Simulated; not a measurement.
# Tl2O2CaP2As, a composed functional: a self-consistent calculation at fixed positions

Program: an electronic-structure code (development build), plane waves with its own PAW datasets. The cell is a crystal's, with a point defect. It was generated, and needn't be a real material.

## Input

Lengths are in Å, energies in eV and positions fractional. Keys for the starting density, mixing and convergence are left out.

```yaml
crystal:
  lattice:
    - [2.878016, 4.941991, -0.000167]
    - [-2.899806, 4.954572, 0.001922]
    - [-0.003093, 0.0015, 8.510457]
  atoms:
    - { symbol: Tl, position: [0.67264, 0.660267, 0.70036] }
    - { symbol: Tl, position: [0.333647, 0.329582, 0.300135] }
    - { symbol: O, position: [0.665231, 0.674312, 0.453615] }
    - { symbol: O, position: [0.321628, 0.340543, 0.553042] }
    - { symbol: Ca, position: [0.997192, 0.009047, 0.001972] }
    - { symbol: P, position: [0.672921, 0.671771, 0.247582] }
    - { symbol: P, position: [0.333169, 0.333176, 0.752959] }
    - { symbol: As, position: [0.988753, 0.070802, 0.444207] }
kpoints:
  mp_grid: { grid: [4, 4, 2], shift: [0.0, 0.0, 0.5] }
magnetization:
  spin_polarized: false
scf:
  occupations: { method: cold, width: 0.0119 }
  lower_state_search: "off"
hamiltonian:
  pseudopotentials: { kind: paw }
  xc:
    exchange: { pbe: { weight: 1.0, kappa: 1.296, mu: 0.1767 } }
    correlation: { pbe: { weight: 1.0, beta: 0.0453 } }
basis:
  ecutwfc: 420
```

## Result

- Free energy: -32079.7155 eV per cell, -4009.9644 eV per atom (its zero depends on the PAW datasets)
- Energy extrapolated to zero smearing: -32079.7155 eV per cell
- Valence electrons: 73
- k-points at the start of the run: 16
- Spin: not polarised

Electrons near each atom are the smooth valence density's integral over a sphere (radii in Å: Tl 1.40, O 0.95, Ca 1.40, P 1.39, As 1.40). The spheres may overlap, only waves up to 11 Å⁻¹ are summed, and the values aren't ionic charges.

| Atom | Electrons |
|---|---|
| Tl 1 | 11.24 |
| Tl 2 | 11.21 |
| O 3 | 5.64 |
| O 4 | 5.65 |
| Ca 5 | 8.17 |
| P 6 | 4.46 |
| P 7 | 4.66 |
| As 8 | 13.47 |

Long-wave Fourier components of the smooth valence density, as its integral over the cell times exp(-iG·r), in electrons:

| h k l | d, Å | Re | Im |
|---|---|---|---|
| 0 0 1 | 8.511 | -22.7 | -4.72 |
| 0 1 0 | 4.999 | 0.03 | -5.94 |
| 1 0 0 | 4.980 | 2.00 | 1.05 |
| 1 1 0 | 4.948 | -0.26 | -4.85 |
| 0 1 1 | 4.312 | -4.61 | -0.38 |
| 0 1 -1 | 4.309 | 13.5 | 8.98 |
| 1 0 -1 | 4.299 | 10.1 | 3.46 |
| 1 0 1 | 4.298 | -4.13 | -4.63 |
| 1 1 1 | 4.278 | 10.4 | 0.16 |
| 1 1 -1 | 4.277 | -1.50 | 7.64 |
| 0 0 2 | 4.255 | 3.33 | 7.29 |
| 0 1 2 | 3.242 | 23.1 | 3.31 |
| 0 1 -2 | 3.239 | 11.4 | -9.72 |
| 1 0 -2 | 3.236 | 15.4 | -5.75 |

This state isn't known to be the ground state.
